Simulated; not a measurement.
# I6C2H2, a composed functional: a self-consistent calculation at fixed positions

Program: an electronic-structure code (development build), plane waves with its own PAW datasets. The cell is a known structure type with other elements put in, at an estimated volume, with no exact symmetry. It was generated, and needn't be a real material.

## Input

Lengths are in Å, energies in eV and positions fractional. Keys for the starting density, mixing and convergence are left out.

```yaml
crystal:
  lattice:
    - [3.45841684, 5.90007262, -0.06090105]
    - [-3.61042953, 5.98783704, -0.06026791]
    - [-0.00069767, -0.07712695, 7.77606321]
  atoms:
    - { symbol: I, position: [0.352666, 0.686684, 0.99833] }
    - { symbol: I, position: [0.320875, 0.068429, 0.490033] }
    - { symbol: I, position: [0.94465, 0.361757, 0.020516] }
    - { symbol: I, position: [0.636686, 0.318699, 0.496876] }
    - { symbol: I, position: [0.699192, 0.947296, 0.013461] }
    - { symbol: I, position: [0.054166, 0.648433, 0.506281] }
    - { symbol: C, position: [0.679842, 0.66387, 0.079853] }
    - { symbol: C, position: [0.344789, 0.340888, 0.60127] }
    - { symbol: H, position: [0.687307, 0.637309, 0.258302] }
    - { symbol: H, position: [0.316234, 0.362883, 0.734583] }
kpoints:
  mp_grid: { grid: [3, 3, 3], shift: [0.5, 0.5, 0.5] }
magnetization:
  spin_polarized: false
scf:
  occupations: { method: fermi_dirac, width: 0.0639 }
  lower_state_search: "off"
hamiltonian:
  pseudopotentials: { kind: paw }
  xc: { exchange: b88, correlation: lda }
basis:
  ecutwfc: 420
```

## Result

- Free energy: -46116.5058 eV per cell, -4611.6506 eV per atom (its zero depends on the PAW datasets)
- Energy extrapolated to zero smearing: -46116.5058 eV per cell
- Valence electrons: 112
- k-points at the start of the run: 14
- Spin: not polarised

Electrons near each atom are the smooth valence density's integral over a sphere (radii in Å: I 1.40, C 1.06, H 0.66). The spheres may overlap, only waves up to 11 Å⁻¹ are summed, and the values aren't ionic charges.

| Atom | Electrons |
|---|---|
| I 1 | 15.09 |
| I 2 | 15.14 |
| I 3 | 15.18 |
| I 4 | 15.16 |
| I 5 | 15.14 |
| I 6 | 15.10 |
| C 7 | 3.73 |
| C 8 | 3.96 |
| H 9 | 0.62 |
| H 10 | 0.92 |

Long-wave Fourier components of the smooth valence density, as its integral over the cell times exp(-iG·r), in electrons:

| h k l | d, Å | Re | Im |
|---|---|---|---|
| 0 0 1 | 7.775 | -0.06 | -3.37 |
| 0 1 0 | 6.143 | -7.59 | -0.45 |
| 1 0 0 | 6.008 | -5.74 | 0.40 |
| 1 1 0 | 5.942 | -5.19 | 3.30 |
| 0 1 -1 | 4.843 | -1.59 | 19.4 |
| 0 1 1 | 4.797 | 2.17 | 16.9 |
| 1 0 -1 | 4.779 | -3.27 | 18.3 |
| 1 1 -1 | 4.767 | 7.08 | -19.6 |
| 1 0 1 | 4.730 | 8.03 | 16.8 |
| 1 1 1 | 4.676 | -4.67 | -15.8 |
| 0 0 2 | 3.887 | 72.8 | -9.24 |
| 1 -1 0 | 3.534 | -23.5 | -1.54 |
| 1 2 0 | 3.493 | -29.8 | 3.59 |
| 2 1 0 | 3.419 | -20.5 | -0.26 |

This state isn't known to be the ground state.
